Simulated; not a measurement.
# HSnGaCa, r2SCAN: a self-consistent calculation at fixed positions

Program: an electronic-structure code (development build), plane waves with its own PAW datasets. The cell is a known structure type with other elements put in, at an estimated volume, with no exact symmetry. It was generated, and needn't be a real material.

## Input

Lengths are in Å, energies in eV and positions fractional. Keys for the starting density, mixing and convergence are left out.

```yaml
crystal:
  lattice:
    - [2.13226289, 3.74220666, -0.01947807]
    - [-2.18049866, 3.77005549, -0.13324598]
    - [0.12888559, -0.09989223, 5.16820061]
  atoms:
    - { symbol: H, position: [0.665385, 0.669359, 0.974613] }
    - { symbol: Sn, position: [0.332121, 0.328533, 0.452158] }
    - { symbol: Ga, position: [0.664295, 0.654623, 0.612092] }
    - { symbol: Ca, position: [0.001523, 0.996821, 0.994146] }
kpoints:
  mp_grid: { grid: [5, 5, 4], shift: [0.0, 0.0, 0.0] }
magnetization:
  spin_polarized: false
scf:
  occupations: { method: fermi_dirac }
  lower_state_search: "off"
hamiltonian:
  pseudopotentials: { kind: paw }
  xc: r2scan
basis:
  ecutwfc: 500
```

## Result

- Free energy: -11668.2189 eV per cell, -2917.0547 eV per atom (its zero depends on the PAW datasets)
- Energy extrapolated to zero smearing: -11668.2149 eV per cell
- Valence electrons: 38
- k-points at the start of the run: 51
- Spin: not polarised

Electrons near each atom are the smooth valence density's integral over a sphere (radii in Å: H 0.66, Sn 1.40, Ga 1.40, Ca 1.40). The spheres may overlap, only waves up to 11 Å⁻¹ are summed, and the values aren't ionic charges.

| Atom | Electrons |
|---|---|
| H 1 | 0.64 |
| Sn 2 | 12.43 |
| Ga 3 | 12.20 |
| Ca 4 | 8.34 |

Long-wave Fourier components of the smooth valence density, as its integral over the cell times exp(-iG·r), in electrons:

| h k l | d, Å | Re | Im |
|---|---|---|---|
| 0 0 1 | 5.160 | -10.9 | 4.35 |
| 0 1 0 | 3.755 | -4.21 | 0.64 |
| 1 1 0 | 3.754 | -3.37 | -1.60 |
| 1 0 0 | 3.719 | -3.92 | 0.89 |
| 0 1 -1 | 3.133 | 20.6 | 4.06 |
| 1 1 -1 | 3.094 | 4.89 | 0.05 |
| 1 0 1 | 3.053 | 5.40 | -0.21 |
| 1 0 -1 | 2.982 | 19.7 | 3.01 |
| 1 1 1 | 2.981 | 19.6 | -1.84 |
| 0 1 1 | 2.948 | 5.57 | -0.18 |
| 0 0 2 | 2.580 | 12.6 | -3.73 |
| 0 1 -2 | 2.193 | -7.90 | -5.46 |
| 1 2 0 | 2.175 | 17.5 | 1.72 |
| 1 1 -2 | 2.166 | 9.97 | 0.98 |

This state isn't known to be the ground state.
